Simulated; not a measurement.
# Os3Sm3In9, r2SCAN: a self-consistent calculation at fixed positions

Program: an electronic-structure code (development build), plane waves with its own PAW datasets. The cell is a known structure type with other elements put in, then strained and with its atoms displaced. It was generated, and needn't be a real material.

## Input

Lengths are in Å, energies in eV and positions fractional. Keys for the starting density, mixing and convergence are left out.

```yaml
crystal:
  lattice:
    - [6.864876, 0.023839, 0.006234]
    - [0.023839, 6.807386, -0.030674]
    - [0.006234, -0.030674, 6.788855]
  atoms:
    - { symbol: Os, position: [0.02216, 0.493543, 0.483689] }
    - { symbol: Os, position: [0.519698, 0.012134, 0.525012] }
    - { symbol: Os, position: [0.49085, 0.514019, 0.000118] }
    - { symbol: Sm, position: [0.513692, 0.01285, 0.003151] }
    - { symbol: Sm, position: [0.976191, 0.486583, 0.994257] }
    - { symbol: Sm, position: [0.016203, 7.1e-05, 0.503219] }
    - { symbol: In, position: [0.001144, 0.9974, 0.996031] }
    - { symbol: In, position: [0.279895, 0.304229, 0.274538] }
    - { symbol: In, position: [0.698821, 0.283644, 0.28755] }
    - { symbol: In, position: [0.735474, 0.690219, 0.298103] }
    - { symbol: In, position: [0.277585, 0.693192, 0.285183] }
    - { symbol: In, position: [0.291705, 0.710434, 0.67998] }
    - { symbol: In, position: [0.720986, 0.710762, 0.710816] }
    - { symbol: In, position: [0.692711, 0.268681, 0.720876] }
    - { symbol: In, position: [0.29779, 0.305841, 0.718704] }
kpoints:
  mp_grid: { grid: [3, 3, 3], shift: [0.5, 0.0, 0.5] }
magnetization:
  spin_polarized: false
scf:
  occupations: { method: fermi_dirac }
  lower_state_search: standard
hamiltonian:
  pseudopotentials: { kind: paw }
  xc: r2scan
basis:
  ecutwfc: 500
```

## Result

- Free energy: -109460.6107 eV per cell, -7297.3740 eV per atom (its zero depends on the PAW datasets)
- Energy extrapolated to zero smearing: -109460.3638 eV per cell
- Valence electrons: 213
- k-points at the start of the run: 14
- Spin: not polarised

Electrons near each atom are the smooth valence density's integral over a sphere (radii in Å: Os 1.40, Sm 1.40, In 1.40). The spheres may overlap, only waves up to 11 Å⁻¹ are summed, and the values aren't ionic charges.

| Atom | Electrons |
|---|---|
| Os 1 | 14.92 |
| Os 2 | 14.84 |
| Os 3 | 14.82 |
| Sm 4 | 13.77 |
| Sm 5 | 13.79 |
| Sm 6 | 13.75 |
| In 7 | 11.45 |
| In 8 | 11.78 |
| In 9 | 11.71 |
| In 10 | 11.68 |
| In 11 | 11.79 |
| In 12 | 11.74 |
| In 13 | 11.67 |
| In 14 | 11.82 |
| In 15 | 11.76 |

Long-wave Fourier components of the smooth valence density, as its integral over the cell times exp(-iG·r), in electrons:

| h k l | d, Å | Re | Im |
|---|---|---|---|
| 1 0 0 | 6.865 | -10.4 | 0.45 |
| 0 1 0 | 6.807 | -14.3 | -3.06 |
| 0 0 1 | 6.789 | -11.1 | 0.96 |
| 1 1 0 | 4.851 | -9.13 | 9.33 |
| 1 0 1 | 4.832 | -12.1 | -1.28 |
| 0 1 -1 | 4.829 | -9.25 | -9.65 |
| 1 0 -1 | 4.822 | -8.65 | 9.10 |
| 1 -1 0 | 4.817 | -10.1 | 1.38 |
| 0 1 1 | 4.785 | -8.99 | 3.11 |
| 1 1 -1 | 3.956 | 9.57 | -3.35 |
| 1 -1 1 | 3.943 | 10.7 | -0.89 |
| 1 1 1 | 3.937 | 8.20 | -4.43 |
| 1 -1 -1 | 3.914 | 12.1 | -1.45 |
| 2 0 0 | 3.432 | 7.80 | -5.33 |

This state isn't known to be the ground state.
